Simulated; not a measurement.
# Cs2Y2Cd2Se6, r2SCAN: a self-consistent calculation at fixed positions

Program: an electronic-structure code (development build), plane waves with its own PAW datasets. The cell is strained, with displaced atoms. It was generated, and needn't be a real material.

## Input

Lengths are in Å, energies in eV and positions fractional. Keys for the starting density, mixing and convergence are left out.

```yaml
crystal:
  lattice:
    - [4.099408, -0.026686, 0.013753]
    - [2.099502, -7.759923, 0.008046]
    - [-0.0359, 0.001636, -10.741944]
  atoms:
    - { symbol: Cs, position: [0.769598, 0.525683, 0.767606] }
    - { symbol: Cs, position: [0.241, 0.47792, 0.258763] }
    - { symbol: "Y", position: [0.967342, 0.982232, 0.99529] }
    - { symbol: "Y", position: [0.015915, 0.989718, 0.473718] }
    - { symbol: Cd, position: [0.524673, 0.088983, 0.769451] }
    - { symbol: Cd, position: [0.53832, 0.882083, 0.241789] }
    - { symbol: Se, position: [0.422579, 0.236831, 0.952243] }
    - { symbol: Se, position: [0.562717, 0.765529, 0.454533] }
    - { symbol: Se, position: [0.657595, 0.727554, 0.059963] }
    - { symbol: Se, position: [0.355458, 0.238232, 0.552662] }
    - { symbol: Se, position: [0.027338, 0.860771, 0.752896] }
    - { symbol: Se, position: [0.954639, 0.118496, 0.23643] }
kpoints:
  mp_grid: { grid: [5, 3, 2], shift: [0.5, 0.0, 0.5] }
magnetization:
  spin_polarized: false
scf:
  occupations: { method: gaussian, width: 0.2606 }
  lower_state_search: "off"
hamiltonian:
  pseudopotentials: { kind: paw }
  xc: r2scan
basis:
  ecutwfc: 500
```

## Result

- Free energy: -68512.8314 eV per cell, -5709.4026 eV per atom (its zero depends on the PAW datasets)
- Energy extrapolated to zero smearing: -68512.8314 eV per cell
- Valence electrons: 176
- k-points at the start of the run: 15
- Spin: not polarised

Electrons near each atom are the smooth valence density's integral over a sphere (radii in Å: Cs 1.40, Y 1.40, Cd 1.40, Se 1.40). The spheres may overlap, only waves up to 11 Å⁻¹ are summed, and the values aren't ionic charges.

| Atom | Electrons |
|---|---|
| Cs 1 | 6.72 |
| Cs 2 | 6.71 |
| Y 3 | 8.90 |
| Y 4 | 8.92 |
| Cd 5 | 19.11 |
| Cd 6 | 19.07 |
| Se 7 | 15.32 |
| Se 8 | 15.30 |
| Se 9 | 15.28 |
| Se 10 | 15.10 |
| Se 11 | 15.26 |
| Se 12 | 15.20 |

Long-wave Fourier components of the smooth valence density, as its integral over the cell times exp(-iG·r), in electrons:

| h k l | d, Å | Re | Im |
|---|---|---|---|
| 0 0 1 | 10.742 | 5.17 | -1.87 |
| 0 1 0 | 7.746 | 56.2 | 5.68 |
| 0 1 -1 | 6.284 | -16.8 | -1.60 |
| 0 1 1 | 6.282 | 17.2 | -0.67 |
| 0 0 2 | 5.371 | -13.0 | 2.97 |
| 0 1 -2 | 4.414 | -20.0 | -7.38 |
| 0 1 2 | 4.413 | -15.7 | 0.47 |
| 1 1 0 | 3.975 | -26.4 | 5.49 |
| 1 0 0 | 3.950 | -29.5 | 7.76 |
| 0 2 0 | 3.873 | -20.9 | -1.51 |
| 1 1 -1 | 3.736 | 33.0 | 9.69 |
| 1 1 1 | 3.720 | -34.8 | 7.29 |
| 1 0 -1 | 3.715 | -8.17 | 12.6 |
| 1 0 1 | 3.700 | 8.39 | 11.9 |

This state isn't known to be the ground state.
